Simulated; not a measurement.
# Nb2S2, PBE0: a self-consistent calculation at fixed positions

Program: an electronic-structure code (development build), plane waves with its own PAW datasets. The cell is a crystal's, with a point defect. It was generated, and needn't be a real material.

## Input

Lengths are in Å, energies in eV and positions fractional. Keys for the starting density, mixing and convergence are left out.

```yaml
crystal:
  lattice:
    - [3.278243, -0.019003, -0.097203]
    - [-1.655579, 2.940639, 0.068226]
    - [-0.254143, 0.059247, 8.527346]
  atoms:
    - { symbol: Nb, position: [0.369958, 0.649423, 0.154773], spin: 1.0 }
    - { symbol: Nb, position: [0.632538, 0.293587, 0.855452], spin: 1.0 }
    - { symbol: S, position: [0.328643, 0.662502, 0.646927] }
    - { symbol: S, position: [0.677298, 0.334946, 0.344227] }
kpoints:
  mp_grid: { grid: [6, 6, 2], shift: [0, 0, 0] }
magnetization:
  spin_polarized: true
scf:
  occupations: { method: fermi_dirac, width: 0.0409 }
hamiltonian:
  pseudopotentials: { kind: paw }
  xc: pbe0
basis:
  ecutwfc: 420
```

## Result

- Free energy: -10915.0228 eV per cell, -2728.7557 eV per atom (its zero depends on the PAW datasets)
- Energy extrapolated to zero smearing: -10915.0224 eV per cell
- Valence electrons: 38
- k-points at the start of the run: 40
- Spin: collinear
- Total spin moment of the cell: about 0.2 μB

Electrons near each atom are the smooth valence density's integral over a sphere (radii in Å: Nb 1.40, S 1.32). The spheres may overlap, only waves up to 11 Å⁻¹ are summed, and the values aren't ionic charges. The spin moments are the program's own, from other spheres that don't overlap.

| Atom | Electrons | Spin moment, μB |
|---|---|---|
| Nb 1 | 11.14 | -0.27 |
| Nb 2 | 10.99 | 0.46 |
| S 3 | 5.27 | -0.04 |
| S 4 | 5.41 | -0.01 |

Long-wave Fourier components of the smooth valence density, as the integral over the cell of the density times exp(-iG·r), in electrons:

| h k l | d, Å | Re | Im |
|---|---|---|---|
| 0 0 1 | 8.515 | 7.60 | -0.62 |
| 0 0 2 | 4.258 | -8.00 | 0.16 |
| 0 1 0 | 2.931 | -8.24 | -1.03 |
| 1 -1 0 | 2.871 | -7.05 | 0.93 |
| 1 0 0 | 2.845 | -10.8 | 0.11 |
| 0 0 3 | 2.838 | -7.03 | 1.51 |
| 0 1 1 | 2.783 | 3.77 | 0.81 |
| 1 -1 -1 | 2.770 | -7.11 | 1.60 |
| 0 1 -1 | 2.760 | -7.17 | -2.59 |
| 1 0 -1 | 2.736 | 0.26 | 0.13 |
| 1 -1 1 | 2.674 | 4.40 | -1.36 |
| 1 0 1 | 2.663 | -7.34 | 0.49 |
| 1 -1 -2 | 2.448 | -9.88 | 1.16 |
| 0 1 2 | 2.429 | 13.2 | 1.33 |

This state isn't known to be the ground state.
